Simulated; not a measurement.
# O2S2La2Cu2, PBEsol with spin-orbit coupling: a self-consistent calculation at fixed positions

Program: an electronic-structure code (development build), plane waves with its own PAW datasets. The cell is strained, with displaced atoms. It was generated, and needn't be a real material.

## Input

Lengths are in Å, energies in eV and positions fractional. Keys for the starting density, mixing and convergence are left out.

```yaml
crystal:
  lattice:
    - [3.885026, -0.01188, 0.066911]
    - [-0.01188, 3.933335, -0.092511]
    - [0.142611, -0.197174, 8.76149]
  atoms:
    - { symbol: O, position: [0.244132, 0.726315, 0.997981] }
    - { symbol: O, position: [0.74832, 0.244691, 0.001562] }
    - { symbol: S, position: [0.227053, 0.241473, 0.664418] }
    - { symbol: S, position: [0.743668, 0.75063, 0.3347] }
    - { symbol: La, position: [0.245516, 0.280384, 0.139745] }
    - { symbol: La, position: [0.761076, 0.752304, 0.862115] }
    - { symbol: Cu, position: [0.252402, 0.737313, 0.503], spin: 1, spin_axis: [0.01627, -0.0225, 0.99961] }
    - { symbol: Cu, position: [0.756286, 0.256646, 0.493513], spin: 1, spin_axis: [0.01627, -0.0225, 0.99961] }
kpoints:
  mp_grid: { grid: [5, 5, 2], shift: [0.5, 0.5, 0.0] }
magnetization:
  noncollinear: true
  spin_orbit: true
scf:
  occupations: { method: fermi_dirac }
hamiltonian:
  pseudopotentials: { kind: paw_fr }
  xc: pbesol
basis:
  ecutwfc: 420
```

## Result

- Free energy: -28414.0504 eV per cell, -3551.7563 eV per atom (its zero depends on the PAW datasets)
- Energy extrapolated to zero smearing: -28414.0504 eV per cell
- Valence electrons: 84
- k-points at the start of the run: 50
- Spin: spinor wavefunctions, with every site's spin moment under 0.01 μB

Electrons near each atom are the smooth valence density's integral over a sphere (radii in Å: O 0.95, S 1.32, La 1.40, Cu 1.40). The spheres may overlap, only waves up to 11 Å⁻¹ are summed, and the values aren't ionic charges.

| Atom | Electrons |
|---|---|
| O 1 | 5.76 |
| O 2 | 5.76 |
| S 3 | 5.40 |
| S 4 | 5.41 |
| La 5 | 8.41 |
| La 6 | 8.42 |
| Cu 7 | 18.59 |
| Cu 8 | 18.58 |

Long-wave Fourier components of the smooth valence density, as the integral over the cell of the density times exp(-iG·r), in electrons:

| h k l | d, Å | Re | Im |
|---|---|---|---|
| 0 0 1 | 8.751 | -18.2 | -0.47 |
| 0 0 2 | 4.375 | 37.5 | 0.76 |
| 0 1 0 | 3.930 | -3.39 | 0.01 |
| 1 0 0 | 3.883 | 1.50 | 0.02 |
| 0 1 -1 | 3.648 | 3.84 | -0.90 |
| 1 0 1 | 3.594 | -1.28 | 0.76 |
| 0 1 1 | 3.525 | -2.46 | 1.04 |
| 1 0 -1 | 3.506 | 1.01 | -0.60 |
| 0 1 -2 | 2.993 | 8.72 | -0.66 |
| 1 0 2 | 2.954 | -13.5 | -0.17 |
| 0 0 3 | 2.917 | -21.4 | -0.75 |
| 0 1 2 | 2.859 | -12.1 | 0.62 |
| 1 0 -2 | 2.858 | 13.2 | 0.17 |
| 1 -1 0 | 2.769 | -25.1 | 2.76 |

This state isn't known to be the ground state.
